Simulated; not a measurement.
# C3NdCr, a composed functional: a self-consistent calculation at fixed positions

Program: an electronic-structure code (development build), plane waves with its own PAW datasets. The cell is a known structure type with other elements put in, at an estimated volume. It was generated, and needn't be a real material.

## Input

Lengths are in Å, energies in eV and positions fractional. Keys for the starting density, mixing and convergence are left out.

```yaml
crystal:
  lattice:
    - [3.867252, 0.0, 0.0]
    - [0.0, 3.867252, 0.0]
    - [0.0, 0.0, 3.867252]
  atoms:
    - { symbol: C, position: [0.5, 0.5, 0.0] }
    - { symbol: C, position: [0.0, 0.5, 0.5] }
    - { symbol: C, position: [0.5, 0.0, 0.5] }
    - { symbol: Nd, position: [0.0, 0.0, 0.0] }
    - { symbol: Cr, position: [0.5, 0.5, 0.5] }
kpoints:
  mp_grid: { grid: [5, 5, 5], shift: [0.5, 0.5, 0.5] }
magnetization:
  spin_polarized: false
scf:
  occupations: { method: fermi_dirac, width: 0.0843 }
  lower_state_search: "off"
hamiltonian:
  pseudopotentials: { kind: paw }
  xc:
    exchange: { pbe: { weight: 1.0, kappa: 0.948, mu: 0.2423 } }
    correlation: pbe
basis:
  ecutwfc: 420
```

## Result

- Free energy: -11499.1432 eV per cell, -2299.8286 eV per atom (its zero depends on the PAW datasets)
- Energy extrapolated to zero smearing: -11498.9975 eV per cell
- Valence electrons: 40
- k-points at the start of the run: 10
- Spin: not polarised

Electrons near each atom are the smooth valence density's integral over a sphere (radii in Å: C 1.06, Nd 1.40, Cr 1.40). The spheres may overlap, only waves up to 11 Å⁻¹ are summed, and the values aren't ionic charges.

| Atom | Electrons |
|---|---|
| C 1 | 3.68 |
| C 2 | 3.68 |
| C 3 | 3.68 |
| Nd 4 | 11.57 |
| Cr 5 | 15.04 |

Long-wave Fourier components of the smooth valence density, as its integral over the cell times exp(-iG·r), in electrons:

| h k l | d, Å | Re | Im |
|---|---|---|---|
| 0 0 1 | 3.867 | -5.16 | 0.00 |
| 0 1 0 | 3.867 | -5.16 | 0.00 |
| 1 0 0 | 3.867 | -5.16 | 0.00 |
| 0 1 1 | 2.735 | 12.4 | 0.00 |
| 0 1 -1 | 2.735 | 12.4 | 0.00 |
| 1 0 1 | 2.735 | 12.4 | 0.00 |
| 1 0 -1 | 2.735 | 12.4 | 0.00 |
| 1 1 0 | 2.735 | 12.4 | 0.00 |
| 1 -1 0 | 2.735 | 12.4 | 0.00 |
| 1 1 1 | 2.233 | 1.18 | 0.00 |
| 1 1 -1 | 2.233 | 1.18 | 0.00 |
| 1 -1 1 | 2.233 | 1.18 | 0.00 |
| 1 -1 -1 | 2.233 | 1.18 | 0.00 |
| 0 0 2 | 1.934 | 12.2 | 0.00 |

This state isn't known to be the ground state.
